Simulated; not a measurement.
# Ga6H6Sr3, PBE: a self-consistent calculation at fixed positions

Program: an electronic-structure code (development build), plane waves with its own PAW datasets. The cell is a slab in vacuum. It was generated, and needn't be a real material.

## Input

Lengths are in Å, energies in eV and positions fractional. Keys for the starting density, mixing and convergence are left out.

```yaml
crystal:
  lattice:
    - [4.419584, 0.0, 0.0]
    - [2.207724, 3.914501, 0.0]
    - [0.0, 0.0, 29.4618715]
  atoms:
    - { symbol: Ga, position: [0.329749, 0.354055, 0.37660168] }
    - { symbol: Ga, position: [0.367869, 0.296884, 0.53664574] }
    - { symbol: Ga, position: [0.353362, 0.247714, 0.70111734] }
    - { symbol: Ga, position: [0.648323, 0.654416, 0.38770528] }
    - { symbol: Ga, position: [0.632954, 0.620818, 0.54767903] }
    - { symbol: Ga, position: [0.690262, 0.564861, 0.71149151] }
    - { symbol: H, position: [0.311166, 0.326907, 0.31485578] }
    - { symbol: H, position: [0.32475, 0.343253, 0.47504588] }
    - { symbol: H, position: [0.268304, 0.380017, 0.64486991] }
    - { symbol: H, position: [0.638881, 0.670562, 0.28850849] }
    - { symbol: H, position: [0.640621, 0.663577, 0.43995711] }
    - { symbol: H, position: [0.707879, 0.663631, 0.61106459] }
    - { symbol: Sr, position: [0.965065, 0.034698, 0.3018189] }
    - { symbol: Sr, position: [0.024931, 0.992684, 0.46265574] }
    - { symbol: Sr, position: [0.005549, 0.914134, 0.61790601] }
kpoints:
  mp_grid: { grid: [5, 5, 1], shift: [0.0, 0.5, 0.0] }
magnetization:
  spin_polarized: false
scf:
  occupations: { method: gaussian, width: 0.2129 }
  lower_state_search: "off"
hamiltonian:
  pseudopotentials: { kind: paw }
  xc: pbe
efield:
  axis: 3
  dipole_correction: true
basis:
  ecutwfc: 420
```

## Result

- Free energy: -33429.1569 eV per cell, -2228.6105 eV per atom (its zero depends on the PAW datasets)
- Energy extrapolated to zero smearing: -33429.1278 eV per cell
- Valence electrons: 114
- k-points at the start of the run: 13
- Spin: not polarised

Electrons near each atom are the smooth valence density's integral over a sphere (radii in Å: Ga 1.40, H 0.66, Sr 1.40). The spheres may overlap, only waves up to 11 Å⁻¹ are summed, and the values aren't ionic charges.

| Atom | Electrons |
|---|---|
| Ga 1 | 12.10 |
| Ga 2 | 12.15 |
| Ga 3 | 12.10 |
| Ga 4 | 12.31 |
| Ga 5 | 12.12 |
| Ga 6 | 11.86 |
| H 7 | 0.65 |
| H 8 | 0.64 |
| H 9 | 0.66 |
| H 10 | 0.61 |
| H 11 | 0.71 |
| H 12 | 0.64 |
| Sr 13 | 7.98 |
| Sr 14 | 8.01 |
| Sr 15 | 8.07 |

Long-wave Fourier components of the smooth valence density, as its integral over the cell times exp(-iG·r), in electrons:

| h k l | d, Å | Re | Im |
|---|---|---|---|
| 0 0 1 | 29.462 | -75.1 | 8.24 |
| 0 0 2 | 14.731 | 4.32 | 0.10 |
| 0 0 3 | 9.821 | 23.8 | -11.5 |
| 0 0 4 | 7.365 | -2.49 | 1.68 |
| 0 0 5 | 5.892 | -14.1 | 25.5 |
| 0 0 6 | 4.910 | -1.90 | -40.0 |
| 0 0 7 | 4.209 | 18.9 | 26.3 |
| 0 1 0 | 3.914 | -17.7 | -6.31 |
| 0 1 1 | 3.880 | 14.4 | -4.63 |
| 0 1 -1 | 3.880 | 8.60 | 8.84 |
| 1 0 0 | 3.850 | -19.4 | 0.52 |
| 1 1 0 | 3.848 | -7.31 | -3.86 |
| 1 0 1 | 3.817 | 12.2 | -6.19 |
| 1 0 -1 | 3.817 | 15.1 | 8.70 |

This state isn't known to be the ground state.
